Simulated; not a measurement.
# Cl4Cd2, PBE: a self-consistent calculation at fixed positions

Program: an electronic-structure code (development build), plane waves with its own PAW datasets. The cell is a known structure type with other elements put in, at an estimated volume. It was generated, and needn't be a real material.

## Input

Lengths are in Å, energies in eV and positions fractional. Keys for the starting density, mixing and convergence are left out.

```yaml
crystal:
  lattice:
    - [0.0, 0.0, 5.666878]
    - [5.729759, 0.0, 0.0]
    - [2.864879, 5.316154, -2.833439]
  atoms:
    - { symbol: Cl, position: [0.11171, 0.09529, 0.22342] }
    - { symbol: Cl, position: [0.88829, 0.90471, 0.77658] }
    - { symbol: Cl, position: [0.38829, 0.31871, 0.77658] }
    - { symbol: Cl, position: [0.61171, 0.68129, 0.22342] }
    - { symbol: Cd, position: [0.25, 0.0, 0.0] }
    - { symbol: Cd, position: [0.75, 0.0, 0.0] }
kpoints:
  mp_grid: { grid: [4, 4, 4], shift: [0.0, 0.0, 0.0] }
magnetization:
  spin_polarized: false
scf:
  occupations: { method: cold, width: 0.0655 }
  lower_state_search: "off"
hamiltonian:
  pseudopotentials: { kind: paw }
  xc: pbe
basis:
  ecutwfc: 420
```

## Result

- Free energy: -20828.2402 eV per cell, -3471.3734 eV per atom (its zero depends on the PAW datasets)
- Energy extrapolated to zero smearing: -20828.2402 eV per cell
- Valence electrons: 68
- k-points at the start of the run: 18
- Spin: not polarised

Electrons near each atom are the smooth valence density's integral over a sphere (radii in Å: Cl 1.28, Cd 1.40). The spheres may overlap, only waves up to 11 Å⁻¹ are summed, and the values aren't ionic charges.

| Atom | Electrons |
|---|---|
| Cl 1 | 6.51 |
| Cl 2 | 6.51 |
| Cl 3 | 6.51 |
| Cl 4 | 6.51 |
| Cd 5 | 19.60 |
| Cd 6 | 19.60 |

Long-wave Fourier components of the smooth valence density, as its integral over the cell times exp(-iG·r), in electrons:

| h k l | d, Å | Re | Im |
|---|---|---|---|
| 0 0 1 | 5.316 | 38.2 | 0.00 |
| 0 1 1 | 5.044 | 38.4 | 0.00 |
| 0 1 0 | 5.044 | 38.4 | 0.00 |
| 1 -1 -2 | 3.211 | -14.7 | 0.00 |
| 1 1 1 | 3.211 | -14.7 | 0.00 |
| 1 1 -1 | 3.211 | 14.7 | 0.00 |
| 1 -1 0 | 3.211 | 14.7 | 0.00 |
| 0 1 2 | 3.014 | 25.0 | 0.00 |
| 0 1 -1 | 3.014 | 25.0 | 0.00 |
| 0 2 1 | 2.865 | 15.0 | 0.00 |
| 2 0 -1 | 2.833 | -12.8 | 0.00 |
| 0 0 2 | 2.658 | 13.9 | 0.00 |
| 0 2 2 | 2.522 | 22.0 | 0.00 |
| 0 2 0 | 2.522 | 22.0 | 0.00 |

This state isn't known to be the ground state.
